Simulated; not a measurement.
# BRh3Dy, PBE: a self-consistent calculation at fixed positions

Program: an electronic-structure code (development build), plane waves with its own PAW datasets. The cell is strained, with displaced atoms. It was generated, and needn't be a real material.

## Input

Lengths are in Å, energies in eV and positions fractional. Keys for the starting density, mixing and convergence are left out.

```yaml
crystal:
  lattice:
    - [4.267671, 0.038477, 0.008644]
    - [0.038477, 4.224744, 0.027786]
    - [0.008644, 0.027786, 4.272405]
  atoms:
    - { symbol: B, position: [0.502248, 0.486551, 0.48391] }
    - { symbol: Rh, position: [0.979337, 0.517903, 0.487699], spin: 1.0 }
    - { symbol: Rh, position: [0.488552, 0.994632, 0.511167], spin: -1.0 }
    - { symbol: Rh, position: [0.507673, 0.478246, 0.011521], spin: 1.0 }
    - { symbol: Dy, position: [0.009187, 0.021528, 0.993012], spin: -5.0 }
kpoints:
  mp_grid: { grid: [4, 4, 4], shift: [0.0, 0.0, 0.5] }
magnetization:
  spin_polarized: true
scf:
  occupations: { method: fermi_dirac, width: 0.1087 }
hamiltonian:
  pseudopotentials: { kind: paw }
  xc: pbe
basis:
  ecutwfc: 420
```

## Result

- Free energy: -29973.3062 eV per cell, -5994.6612 eV per atom (its zero depends on the PAW datasets)
- Energy extrapolated to zero smearing: -29973.1418 eV per cell
- Valence electrons: 74
- k-points at the start of the run: 32
- Spin: collinear
- Total spin moment of the cell: about -5.1 μB

Electrons near each atom are the smooth valence density's integral over a sphere (radii in Å: B 1.15, Rh 1.40, Dy 1.40). The spheres may overlap, only waves up to 11 Å⁻¹ are summed, and the values aren't ionic charges. The spin moments are the program's own, from other spheres that don't overlap.

| Atom | Electrons | Spin moment, μB |
|---|---|---|
| B 1 | 3.32 | 0.00 |
| Rh 2 | 16.37 | -0.05 |
| Rh 3 | 16.38 | -0.06 |
| Rh 4 | 16.39 | -0.06 |
| Dy 5 | 17.85 | -4.85 |

Long-wave Fourier components of the smooth valence density, as its integral over the cell times exp(-iG·r), in electrons:

| h k l | d, Å | Re | Im |
|---|---|---|---|
| 0 0 1 | 4.272 | 0.04 | -0.61 |
| 1 0 0 | 4.267 | -0.08 | 0.57 |
| 0 1 0 | 4.224 | 0.09 | -2.12 |
| 1 1 0 | 3.029 | 2.95 | -2.72 |
| 1 0 1 | 3.025 | 3.47 | -0.95 |
| 0 1 1 | 3.023 | 3.11 | -1.55 |
| 1 0 -1 | 3.013 | 2.98 | -0.78 |
| 0 1 -1 | 2.984 | 3.03 | -7.61 |
| 1 -1 0 | 2.975 | 3.21 | -4.11 |
| 1 1 1 | 2.485 | 36.3 | -0.46 |
| 1 1 -1 | 2.457 | 35.4 | 0.00 |
| 1 -1 -1 | 2.449 | 35.7 | 1.99 |
| 1 -1 1 | 2.434 | 34.8 | 1.51 |
| 0 0 2 | 2.136 | 31.5 | -0.03 |

This state isn't known to be the ground state. An open f shell has many self-consistent states, and a run often ends in a higher one.
